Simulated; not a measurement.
# Si2Ni2Gd, a composed functional: a self-consistent calculation at fixed positions

Program: an electronic-structure code (development build), plane waves with its own PAW datasets. The cell is a known structure type with other elements put in, then strained and with its atoms displaced. It was generated, and needn't be a real material.

## Input

Lengths are in Å, energies in eV and positions fractional. Keys for the starting density, mixing and convergence are left out.

```yaml
crystal:
  lattice:
    - [-0.011222, 3.93775, -0.003177]
    - [3.912542, -0.011222, 0.012201]
    - [1.936365, 1.966987, -4.629446]
  atoms:
    - { symbol: Si, position: [0.340352, 0.335396, 0.275705] }
    - { symbol: Si, position: [0.670342, 0.667249, 0.688425] }
    - { symbol: Ni, position: [0.743912, 0.285952, 0.499841] }
    - { symbol: Ni, position: [0.23676, 0.757647, 0.492282] }
    - { symbol: Gd, position: [0.02165, 0.997917, 0.980452] }
kpoints:
  mp_grid: { grid: [5, 5, 4], shift: [0.5, 0.0, 0.0] }
magnetization:
  spin_polarized: false
scf:
  occupations: { method: fermi_dirac }
  lower_state_search: "off"
hamiltonian:
  pseudopotentials: { kind: paw }
  xc: { exchange: { slater: 0.64, pbe: 0.36 }, correlation: lyp }
basis:
  ecutwfc: 420
```

## Result

- Free energy: -21918.7192 eV per cell, -4383.7438 eV per atom (its zero depends on the PAW datasets)
- Energy extrapolated to zero smearing: -21918.2884 eV per cell
- Valence electrons: 62
- k-points at the start of the run: 51
- Spin: not polarised

Electrons near each atom are the smooth valence density's integral over a sphere (radii in Å: Si 1.40, Ni 1.38, Gd 1.40). The spheres may overlap, only waves up to 11 Å⁻¹ are summed, and the values aren't ionic charges.

| Atom | Electrons |
|---|---|
| Si 1 | 3.99 |
| Si 2 | 4.28 |
| Ni 3 | 18.44 |
| Ni 4 | 18.48 |
| Gd 5 | 15.95 |

Long-wave Fourier components of the smooth valence density, as its integral over the cell times exp(-iG·r), in electrons:

| h k l | d, Å | Re | Im |
|---|---|---|---|
| 0 0 1 | 4.634 | -19.2 | 0.79 |
| 1 0 1 | 3.626 | 8.43 | -0.48 |
| 1 0 0 | 3.622 | 11.0 | -1.56 |
| 0 1 0 | 3.612 | 7.84 | 0.54 |
| 0 1 1 | 3.596 | 13.0 | 1.02 |
| 1 -1 0 | 2.783 | -14.3 | -6.71 |
| 1 1 1 | 2.768 | -14.5 | 1.48 |
| 1 0 2 | 2.432 | 11.0 | 1.28 |
| 0 1 -1 | 2.432 | 11.0 | -1.29 |
| 1 0 -1 | 2.429 | 9.19 | -2.32 |
| 0 1 2 | 2.417 | 5.73 | 2.65 |
| 1 -1 1 | 2.392 | 31.4 | 5.09 |
| 1 -1 -1 | 2.380 | 31.1 | 1.95 |
| 1 1 0 | 2.379 | 31.4 | -2.83 |

This state isn't known to be the ground state.
